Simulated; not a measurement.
# Pt2S2O8, a composed functional: a self-consistent calculation at fixed positions

Program: an electronic-structure code (development build), plane waves with its own PAW datasets. The cell is a known structure type with other elements put in, at an estimated volume. It was generated, and needn't be a real material.

## Input

Lengths are in Å, energies in eV and positions fractional. Keys for the starting density, mixing and convergence are left out.

```yaml
crystal:
  lattice:
    - [2.592594, 3.948927, 0.0]
    - [2.592594, -3.948927, 0.0]
    - [0.0, 0.0, -6.510002]
  atoms:
    - { symbol: Pt, position: [0.0, 0.0, 0.0] }
    - { symbol: Pt, position: [0.0, 0.0, 0.5] }
    - { symbol: S, position: [0.37, 0.63, 0.75] }
    - { symbol: S, position: [0.63, 0.37, 0.25] }
    - { symbol: O, position: [0.25, 0.75, 0.94] }
    - { symbol: O, position: [0.75, 0.25, 0.44] }
    - { symbol: O, position: [0.75, 0.25, 0.06] }
    - { symbol: O, position: [0.25, 0.75, 0.56] }
    - { symbol: O, position: [0.72, 0.78, 0.75] }
    - { symbol: O, position: [0.28, 0.22, 0.25] }
    - { symbol: O, position: [0.78, 0.72, 0.25] }
    - { symbol: O, position: [0.22, 0.28, 0.75] }
kpoints:
  mp_grid: { grid: [4, 4, 3], shift: [0.5, 0.5, 0.0] }
magnetization:
  spin_polarized: false
scf:
  occupations: { method: cold, width: 0.0503 }
  lower_state_search: "off"
hamiltonian:
  pseudopotentials: { kind: paw }
  xc: { exchange: r2scan, correlation: pbe }
basis:
  ecutwfc: 500
```

## Result

- Free energy: -31415.7794 eV per cell, -2617.9816 eV per atom (its zero depends on the PAW datasets)
- Energy extrapolated to zero smearing: -31415.7776 eV per cell
- Valence electrons: 96
- k-points at the start of the run: 12
- Spin: not polarised

Electrons near each atom are the smooth valence density's integral over a sphere (radii in Å: Pt 1.40, S 1.32, O 0.95). The spheres may overlap, only waves up to 11 Å⁻¹ are summed, and the values aren't ionic charges.

| Atom | Electrons |
|---|---|
| Pt 1 | 17.28 |
| Pt 2 | 17.28 |
| S 3 | 9.03 |
| S 4 | 9.03 |
| O 5 | 5.92 |
| O 6 | 5.92 |
| O 7 | 5.92 |
| O 8 | 5.92 |
| O 9 | 5.98 |
| O 10 | 5.98 |
| O 11 | 5.98 |
| O 12 | 5.98 |

Long-wave Fourier components of the smooth valence density, as its integral over the cell times exp(-iG·r), in electrons:

| h k l | d, Å | Re | Im |
|---|---|---|---|
| 0 1 0 | 4.335 | 22.6 | 0.00 |
| 1 0 0 | 4.335 | 22.6 | 0.00 |
| 1 -1 0 | 3.949 | 24.1 | 0.00 |
| 0 1 1 | 3.608 | -11.5 | 0.00 |
| 0 1 -1 | 3.608 | 11.5 | 0.00 |
| 1 0 1 | 3.608 | 11.5 | 0.00 |
| 1 0 -1 | 3.608 | -11.5 | 0.00 |
| 1 -1 1 | 3.376 | -12.2 | 0.00 |
| 1 -1 -1 | 3.376 | 12.2 | 0.00 |
| 0 0 2 | 3.255 | 13.3 | 0.00 |
| 0 1 2 | 2.603 | 21.2 | 0.00 |
| 0 1 -2 | 2.603 | 21.2 | 0.00 |
| 1 0 2 | 2.603 | 21.2 | 0.00 |
| 1 0 -2 | 2.603 | 21.2 | 0.00 |

This state isn't known to be the ground state.
